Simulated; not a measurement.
# Ru2CaO6Au3, r2SCAN: a self-consistent calculation at fixed positions

Program: an electronic-structure code (development build), plane waves with its own PAW datasets. The cell is a known structure type with other elements put in, at an estimated volume. It was generated, and needn't be a real material.

## Input

Lengths are in Å, energies in eV and positions fractional. Keys for the starting density, mixing and convergence are left out.

```yaml
crystal:
  lattice:
    - [2.703069, 4.673616, 0.0]
    - [2.703069, -4.673616, 0.0]
    - [1.828853, 0.0, -6.499397]
  atoms:
    - { symbol: Ru, position: [0.3337, 0.6663, 0.0] }
    - { symbol: Ru, position: [0.6663, 0.3337, 0.0] }
    - { symbol: Ca, position: [0.0, 0.0, 0.0] }
    - { symbol: O, position: [0.39, 0.39, 0.848] }
    - { symbol: O, position: [0.61, 0.61, 0.152] }
    - { symbol: O, position: [0.7214, 0.0746, 0.836] }
    - { symbol: O, position: [0.9254, 0.2786, 0.164] }
    - { symbol: O, position: [0.2786, 0.9254, 0.164] }
    - { symbol: O, position: [0.0746, 0.7214, 0.836] }
    - { symbol: Au, position: [0.8234, 0.1766, 0.5] }
    - { symbol: Au, position: [0.1766, 0.8234, 0.5] }
    - { symbol: Au, position: [0.5, 0.5, 0.5] }
kpoints:
  mp_grid: { grid: [4, 4, 3], shift: [0.0, 0.0, 0.0] }
magnetization:
  spin_polarized: false
scf:
  occupations: { method: fermi_dirac }
  lower_state_search: "off"
hamiltonian:
  pseudopotentials: { kind: paw }
  xc: r2scan
basis:
  ecutwfc: 500
```

## Result

- Free energy: -56500.2931 eV per cell, -4708.3578 eV per atom (its zero depends on the PAW datasets)
- Energy extrapolated to zero smearing: -56500.1336 eV per cell
- Valence electrons: 135
- k-points at the start of the run: 17
- Spin: not polarised

Electrons near each atom are the smooth valence density's integral over a sphere (radii in Å: Ru 1.40, Ca 1.40, O 0.95, Au 1.40). The spheres may overlap, only waves up to 11 Å⁻¹ are summed, and the values aren't ionic charges.

| Atom | Electrons |
|---|---|
| Ru 1 | 15.40 |
| Ru 2 | 15.40 |
| Ca 3 | 9.32 |
| O 4 | 5.71 |
| O 5 | 5.71 |
| O 6 | 5.69 |
| O 7 | 5.69 |
| O 8 | 5.69 |
| O 9 | 5.69 |
| Au 10 | 17.69 |
| Au 11 | 17.69 |
| Au 12 | 17.65 |

Long-wave Fourier components of the smooth valence density, as its integral over the cell times exp(-iG·r), in electrons:

| h k l | d, Å | Re | Im |
|---|---|---|---|
| 0 0 1 | 6.499 | 3.99 | 0.00 |
| 1 -1 0 | 4.674 | -10.3 | 0.00 |
| 0 1 0 | 4.547 | -7.29 | 0.00 |
| 1 0 0 | 4.547 | -7.29 | 0.00 |
| 0 1 1 | 4.225 | -3.33 | 0.00 |
| 1 0 1 | 4.225 | -3.33 | 0.00 |
| 1 -1 1 | 3.794 | -1.98 | 0.00 |
| 1 -1 -1 | 3.794 | -1.98 | 0.00 |
| 0 1 -1 | 3.370 | -4.12 | 0.00 |
| 1 0 -1 | 3.370 | -4.12 | 0.00 |
| 0 0 2 | 3.250 | 52.3 | 0.00 |
| 0 1 2 | 3.001 | -4.63 | 0.00 |
| 1 0 2 | 3.001 | -4.63 | 0.00 |
| 1 1 1 | 2.679 | -25.8 | 0.00 |

This state isn't known to be the ground state.
